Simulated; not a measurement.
# RhMnPt2, a composed functional: a self-consistent calculation at fixed positions

Program: an electronic-structure code (development build), plane waves with its own PAW datasets. The cell is a known structure type with other elements put in, at an estimated volume. It was generated, and needn't be a real material.

## Input

Lengths are in Å, energies in eV and positions fractional. Keys for the starting density, mixing and convergence are left out.

```yaml
crystal:
  lattice:
    - [3.45196408, 0.0, 0.0]
    - [-1.72598153, 2.98949022, 0.0]
    - [0.0, -1.99298977, 6.42308939]
  atoms:
    - { symbol: Rh, position: [0.5, 0.0, 0.5], spin: 1.0 }
    - { symbol: Mn, position: [0.0, 0.0, 0.0], spin: -4.5 }
    - { symbol: Pt, position: [0.111, 0.222, 0.333] }
    - { symbol: Pt, position: [0.889, 0.778, 0.667] }
kpoints:
  mp_grid: { grid: [4, 4, 2], shift: [0, 0, 0] }
magnetization:
  spin_polarized: true
scf:
  occupations: { method: fermi_dirac }
hamiltonian:
  pseudopotentials: { kind: paw }
  xc:
    exchange: pbe
    correlation: pbe
    exx: { coeff: 0.293, omega: 0.162 }
basis:
  ecutwfc: 420
```

## Result

The hybrid ran on the mesh above. Its free energy and density were then corrected to a 6×6×3 mesh, by adding the change that a PBE run showed between the two meshes.

- Free energy: -35346.6572 eV per cell, -8836.6643 eV per atom (its zero depends on the PAW datasets)
- Valence electrons: 68
- k-points at the start of the run: 14
- Spin: collinear
- Total spin moment of the cell: about -3.9 μB

Electrons near each atom are the smooth valence density's integral over a sphere (radii in Å: Rh 1.40, Mn 1.40, Pt 1.40). The spheres may overlap, only waves up to 11 Å⁻¹ are summed, and the values aren't ionic charges. The spin moments are the program's own, from other spheres that don't overlap.

| Atom | Electrons | Spin moment, μB |
|---|---|---|
| Rh 1 | 17.92 | 0.17 |
| Mn 2 | 14.89 | -3.84 |
| Pt 3 | 17.90 | -0.07 |
| Pt 4 | 17.90 | -0.07 |

Long-wave Fourier components of the smooth valence density, as its integral over the cell times exp(-iG·r), in electrons:

| h k l | d, Å | Re | Im |
|---|---|---|---|
| 0 0 1 | 6.423 | -17.6 | 0.00 |
| 0 0 2 | 3.212 | 10.2 | 0.00 |
| 0 1 -1 | 2.954 | 16.1 | 0.00 |
| 1 0 0 | 2.954 | 16.1 | 0.00 |
| 1 -1 0 | 2.954 | 16.1 | 0.00 |
| 0 1 0 | 2.855 | 24.0 | 0.00 |
| 1 0 -1 | 2.855 | 24.0 | 0.00 |
| 1 -1 1 | 2.855 | 24.0 | 0.00 |
| 1 -1 -1 | 2.540 | 1.27 | 0.00 |
| 0 1 -2 | 2.540 | 1.27 | 0.00 |
| 1 0 1 | 2.540 | 1.27 | 0.00 |
| 0 1 1 | 2.362 | -15.3 | 0.00 |
| 1 -1 2 | 2.362 | -15.3 | 0.00 |
| 1 0 -2 | 2.362 | -15.3 | 0.00 |

This state isn't known to be the ground state.
